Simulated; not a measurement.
# Na3F11Pd, r2SCAN: a self-consistent calculation at fixed positions

Program: an electronic-structure code (development build), plane waves with its own PAW datasets. The cell is a known structure type with other elements put in, then strained and with its atoms displaced. It was generated, and needn't be a real material.

## Input

Lengths are in Å, energies in eV and positions fractional. Keys for the starting density, mixing and convergence are left out.

```yaml
crystal:
  lattice:
    - [5.80339, -2.064639, 5.056016]
    - [-0.841992, 5.810149, -0.016316]
    - [-2.204383, -2.016776, 5.080108]
  atoms:
    - { symbol: Na, position: [0.995608, 0.992811, 0.013189] }
    - { symbol: F, position: [0.337482, 0.74371, 0.28754] }
    - { symbol: F, position: [0.645337, 0.255373, 0.758736] }
    - { symbol: F, position: [0.492578, 0.497663, 0.503989] }
    - { symbol: F, position: [0.699499, 0.195321, 0.209049] }
    - { symbol: F, position: [0.317139, 0.805769, 0.793301] }
    - { symbol: Na, position: [0.227479, 0.510734, 0.534558] }
    - { symbol: Na, position: [0.751614, 0.487765, 0.486379] }
    - { symbol: Pd, position: [0.518788, 0.035204, 0.000586] }
    - { symbol: F, position: [0.001994, 0.344469, 0.336548] }
    - { symbol: F, position: [0.972135, 0.665157, 0.664019] }
    - { symbol: F, position: [0.29061, 0.176281, 0.193956] }
    - { symbol: F, position: [0.689362, 0.769855, 0.804805] }
    - { symbol: F, position: [0.112067, 0.242247, 0.738791] }
    - { symbol: F, position: [0.894226, 0.734427, 0.257886] }
kpoints:
  mp_grid: { grid: [3, 4, 4], shift: [0.0, 0.5, 0.5] }
magnetization:
  spin_polarized: false
scf:
  occupations: { method: fermi_dirac }
  lower_state_search: "off"
hamiltonian:
  pseudopotentials: { kind: paw }
  xc: r2scan
basis:
  ecutwfc: 500
```

## Result

- Free energy: -20344.7638 eV per cell, -1356.3176 eV per atom (its zero depends on the PAW datasets)
- Energy extrapolated to zero smearing: -20344.3520 eV per cell
- Valence electrons: 122
- k-points at the start of the run: 24
- Spin: not polarised

Electrons near each atom are the smooth valence density's integral over a sphere (radii in Å: Na 1.40, F 0.96, Pd 1.40). The spheres may overlap, only waves up to 11 Å⁻¹ are summed, and the values aren't ionic charges.

| Atom | Electrons |
|---|---|
| Na 1 | 8.33 |
| F 2 | 6.50 |
| F 3 | 6.60 |
| F 4 | 6.49 |
| F 5 | 6.60 |
| F 6 | 6.55 |
| Na 7 | 8.92 |
| Na 8 | 9.01 |
| Pd 9 | 16.84 |
| F 10 | 6.48 |
| F 11 | 6.47 |
| F 12 | 6.54 |
| F 13 | 6.52 |
| F 14 | 6.50 |
| F 15 | 6.51 |

Long-wave Fourier components of the smooth valence density, as its integral over the cell times exp(-iG·r), in electrons:

| h k l | d, Å | Re | Im |
|---|---|---|---|
| 1 0 0 | 7.107 | -6.08 | 2.29 |
| 0 0 1 | 5.402 | -0.10 | 0.62 |
| 0 1 0 | 5.383 | 0.59 | -2.25 |
| 1 0 1 | 5.067 | -11.6 | 0.23 |
| 1 -1 0 | 5.052 | -13.3 | -3.98 |
| 1 -1 1 | 4.662 | -9.47 | -0.21 |
| 0 1 -1 | 4.209 | 53.9 | -1.63 |
| 1 0 -1 | 3.802 | -8.66 | 5.27 |
| 1 1 0 | 3.795 | -6.79 | 1.75 |
| 2 -1 1 | 3.648 | 3.20 | 2.51 |
| 2 0 0 | 3.554 | 2.82 | -2.80 |
| 0 1 1 | 3.511 | 38.0 | -5.95 |
| 2 0 1 | 3.466 | 35.6 | -3.08 |
| 2 -1 0 | 3.462 | 40.3 | 0.16 |

This state isn't known to be the ground state.
